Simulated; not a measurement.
# Zr4As8, r2SCAN: a self-consistent calculation at fixed positions

Program: an electronic-structure code (development build), plane waves with its own PAW datasets. The cell is strained, with displaced atoms. It was generated, and needn't be a real material.

## Input

Lengths are in Å, energies in eV and positions fractional. Keys for the starting density, mixing and convergence are left out.

```yaml
crystal:
  lattice:
    - [7.116433, -0.018658, -0.165299]
    - [-0.024765, 8.779259, 0.187365]
    - [-0.089662, 0.076569, 3.601422]
  atoms:
    - { symbol: Zr, position: [0.213537, 0.835699, 0.25968] }
    - { symbol: Zr, position: [0.77694, 0.174336, 0.794242] }
    - { symbol: Zr, position: [0.741012, 0.655552, 0.228561] }
    - { symbol: Zr, position: [0.319245, 0.341721, 0.811296] }
    - { symbol: As, position: [0.084983, 0.112424, 0.248118] }
    - { symbol: As, position: [0.951419, 0.841274, 0.735942] }
    - { symbol: As, position: [0.585035, 0.369317, 0.212686] }
    - { symbol: As, position: [0.398529, 0.636561, 0.837793] }
    - { symbol: As, position: [0.104869, 0.531333, 0.274757] }
    - { symbol: As, position: [0.869719, 0.464506, 0.739413] }
    - { symbol: As, position: [0.639558, 0.975159, 0.240328] }
    - { symbol: As, position: [0.38212, 0.066631, 0.732615] }
kpoints:
  mp_grid: { grid: [3, 2, 5], shift: [0.0, 0.5, 0.0] }
magnetization:
  spin_polarized: false
scf:
  occupations: { method: fermi_dirac, width: 0.093 }
  lower_state_search: "off"
hamiltonian:
  pseudopotentials: { kind: paw }
  xc: r2scan
basis:
  ecutwfc: 500
```

## Result

- Free energy: -55704.3565 eV per cell, -4642.0297 eV per atom (its zero depends on the PAW datasets)
- Energy extrapolated to zero smearing: -55704.3247 eV per cell
- Valence electrons: 168
- k-points at the start of the run: 15
- Spin: not polarised

Electrons near each atom are the smooth valence density's integral over a sphere (radii in Å: Zr 1.40, As 1.40). The spheres may overlap, only waves up to 11 Å⁻¹ are summed, and the values aren't ionic charges.

| Atom | Electrons |
|---|---|
| Zr 1 | 10.17 |
| Zr 2 | 10.14 |
| Zr 3 | 10.12 |
| Zr 4 | 10.27 |
| As 5 | 14.23 |
| As 6 | 14.32 |
| As 7 | 14.53 |
| As 8 | 14.28 |
| As 9 | 14.30 |
| As 10 | 14.46 |
| As 11 | 14.21 |
| As 12 | 14.26 |

Long-wave Fourier components of the smooth valence density, as the integral over the cell of the density times exp(-iG·r), in electrons:

| h k l | d, Å | Re | Im |
|---|---|---|---|
| 0 1 0 | 8.773 | -2.66 | -1.28 |
| 1 0 0 | 7.110 | 2.52 | -0.08 |
| 1 -1 0 | 5.534 | -4.51 | -12.5 |
| 1 1 0 | 5.513 | 1.25 | 6.47 |
| 0 2 0 | 4.387 | 20.9 | -5.09 |
| 1 -2 0 | 3.740 | 12.7 | 0.28 |
| 1 2 0 | 3.727 | -9.25 | 3.11 |
| 0 0 1 | 3.596 | 9.86 | -2.03 |
| 2 0 0 | 3.555 | -0.33 | 1.79 |
| 0 1 1 | 3.378 | -3.37 | -3.69 |
| 2 -1 0 | 3.299 | 6.56 | -9.19 |
| 2 1 0 | 3.290 | -6.02 | -6.75 |
| 0 1 -1 | 3.279 | -6.55 | 0.92 |
| 1 0 -1 | 3.273 | -12.3 | 2.33 |

This state isn't known to be the ground state.
